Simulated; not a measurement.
# Sc2Ga6, a composed functional: a self-consistent calculation at fixed positions

Program: an electronic-structure code (development build), plane waves with its own PAW datasets. The cell is a slab in vacuum. It was generated, and needn't be a real material.

## Input

Lengths are in Å, energies in eV and positions fractional. Keys for the starting density, mixing and convergence are left out.

```yaml
crystal:
  lattice:
    - [4.033627, 0.0, 0.0]
    - [0.095029, 4.025343, 0.0]
    - [0.0, 0.0, 23.23136884]
  atoms:
    - { symbol: Sc, position: [0.005341, 0.068278, 0.46934121] }
    - { symbol: Sc, position: [0.979858, 0.064165, 0.6341154] }
    - { symbol: Ga, position: [0.49578, 0.564953, 0.46264127] }
    - { symbol: Ga, position: [0.521922, 0.525549, 0.63372365] }
    - { symbol: Ga, position: [0.951031, 0.43102, 0.3658846] }
    - { symbol: Ga, position: [0.958543, 0.523494, 0.5542528] }
    - { symbol: Ga, position: [0.483091, 0.991372, 0.36655043] }
    - { symbol: Ga, position: [0.522997, 0.06818, 0.54084001] }
kpoints:
  mp_grid: { grid: [5, 5, 1], shift: [0.5, 0.5, 0.0] }
magnetization:
  spin_polarized: false
scf:
  occupations: { method: gaussian, width: 0.0165 }
  lower_state_search: "off"
hamiltonian:
  pseudopotentials: { kind: paw }
  xc: { exchange: { b88: 0.8, pbe: 0.2 }, correlation: vwn5 }
efield:
  axis: 3
  dipole_correction: true
basis:
  ecutwfc: 420
```

## Result

- Free energy: -27278.5698 eV per cell, -3409.8212 eV per atom (its zero depends on the PAW datasets)
- Energy extrapolated to zero smearing: -27278.5694 eV per cell
- Valence electrons: 100
- k-points at the start of the run: 13
- Spin: not polarised

Electrons near each atom are the smooth valence density's integral over a sphere (radii in Å: Sc 1.40, Ga 1.40). The spheres may overlap, only waves up to 11 Å⁻¹ are summed, and the values aren't ionic charges.

| Atom | Electrons |
|---|---|
| Sc 1 | 9.80 |
| Sc 2 | 9.63 |
| Ga 3 | 12.13 |
| Ga 4 | 12.12 |
| Ga 5 | 11.86 |
| Ga 6 | 12.31 |
| Ga 7 | 11.86 |
| Ga 8 | 12.29 |

Long-wave Fourier components of the smooth valence density, as its integral over the cell times exp(-iG·r), in electrons:

| h k l | d, Å | Re | Im |
|---|---|---|---|
| 0 0 1 | 23.231 | -80.9 | 1.00 |
| 0 0 2 | 11.616 | 36.4 | -2.43 |
| 0 0 3 | 7.744 | 5.09 | 4.31 |
| 0 0 4 | 5.808 | -21.0 | -5.99 |
| 0 0 5 | 4.646 | 9.42 | 6.34 |
| 1 0 0 | 4.032 | -5.99 | 8.14 |
| 0 1 0 | 4.025 | -5.55 | -7.15 |
| 1 0 1 | 3.973 | 3.34 | -6.47 |
| 1 0 -1 | 3.973 | 6.67 | -6.35 |
| 0 1 1 | 3.966 | 3.42 | 2.11 |
| 0 1 -1 | 3.966 | 5.17 | 8.66 |
| 0 0 6 | 3.872 | 12.9 | -4.51 |
| 1 0 2 | 3.809 | 0.18 | 1.50 |
| 1 0 -2 | 3.809 | -5.76 | 3.17 |

This state isn't known to be the ground state.
